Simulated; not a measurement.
# K3GaF6, a composed functional +U: a self-consistent calculation at fixed positions

Program: an electronic-structure code (development build), plane waves with its own PAW datasets. The cell is strained, with displaced atoms. It was generated, and needn't be a real material.

## Input

Lengths are in Å, energies in eV and positions fractional. Keys for the starting density, mixing and convergence are left out.

```yaml
crystal:
  lattice:
    - [0.065526, 4.370951, 4.416443]
    - [4.30745, -0.026662, 4.508631]
    - [4.193482, 4.349171, 0.087306]
  atoms:
    - { symbol: K, position: [0.243048, 0.246042, 0.239739] }
    - { symbol: K, position: [0.742981, 0.756779, 0.734887] }
    - { symbol: K, position: [0.999981, 0.006709, 0.001037] }
    - { symbol: Ga, position: [0.489732, 0.497185, 0.508606] }
    - { symbol: F, position: [0.706019, 0.279142, 0.287802] }
    - { symbol: F, position: [0.297455, 0.709426, 0.292327] }
    - { symbol: F, position: [0.290717, 0.724282, 0.710157] }
    - { symbol: F, position: [0.72439, 0.280342, 0.710122] }
    - { symbol: F, position: [0.279792, 0.284124, 0.714591] }
    - { symbol: F, position: [0.714452, 0.706853, 0.290394] }
kpoints:
  mp_grid: { grid: [4, 4, 4], shift: [0.5, 0.5, 0.0] }
magnetization:
  spin_polarized: false
scf:
  occupations: { method: fermi_dirac, width: 0.089 }
  lower_state_search: "off"
hamiltonian:
  pseudopotentials: { kind: paw }
  xc:
    exchange: { pbe: { weight: 1.0, kappa: 1.072, mu: 0.1592 } }
    correlation: pbesol
  hubbard:
    projectors: all-electron-ortho-atomic
    sites: [{ species: Ga, l: d, u_eff: 8.09 }]
basis:
  ecutwfc: 420
```

## Result

- Free energy: -13181.8807 eV per cell, -1318.1881 eV per atom (its zero depends on the PAW datasets)
- Energy extrapolated to zero smearing: -13181.8807 eV per cell
- Valence electrons: 82
- k-points at the start of the run: 32
- Spin: not polarised

Electrons near each atom are the smooth valence density's integral over a sphere (radii in Å: K 1.40, Ga 1.40, F 0.96). The spheres may overlap, only waves up to 11 Å⁻¹ are summed, and the values aren't ionic charges.

| Atom | Electrons |
|---|---|
| K 1 | 7.80 |
| K 2 | 7.80 |
| K 3 | 7.97 |
| Ga 4 | 13.85 |
| F 5 | 6.75 |
| F 6 | 6.76 |
| F 7 | 6.76 |
| F 8 | 6.72 |
| F 9 | 6.74 |
| F 10 | 6.72 |

Eigenvalues of the Hubbard occupation matrices (for one spin):

- Ga 4 3d: 1.00 1.00 1.00 1.00 1.00

Long-wave Fourier components of the smooth valence density, as its integral over the cell times exp(-iG·r), in electrons:

| h k l | d, Å | Re | Im |
|---|---|---|---|
| 0 1 0 | 5.095 | -11.7 | -0.65 |
| 1 1 1 | 5.053 | -12.2 | -0.59 |
| 1 0 0 | 4.951 | -12.9 | -0.53 |
| 0 0 1 | 4.917 | -13.6 | 0.55 |
| 1 1 0 | 4.416 | 17.9 | -0.90 |
| 1 0 1 | 4.373 | 18.3 | -0.45 |
| 0 1 1 | 4.215 | 17.7 | -1.07 |
| 1 2 1 | 3.114 | 15.1 | 0.36 |
| 0 1 -1 | 3.108 | 15.9 | -1.49 |
| 2 1 1 | 3.106 | 15.6 | 3.03 |
| 1 -1 0 | 3.052 | 15.4 | 1.86 |
| 1 1 2 | 3.018 | 15.3 | 1.99 |
| 1 0 -1 | 2.988 | 15.4 | -0.32 |
| 1 2 0 | 2.684 | -0.91 | -0.73 |

This state isn't known to be the ground state.
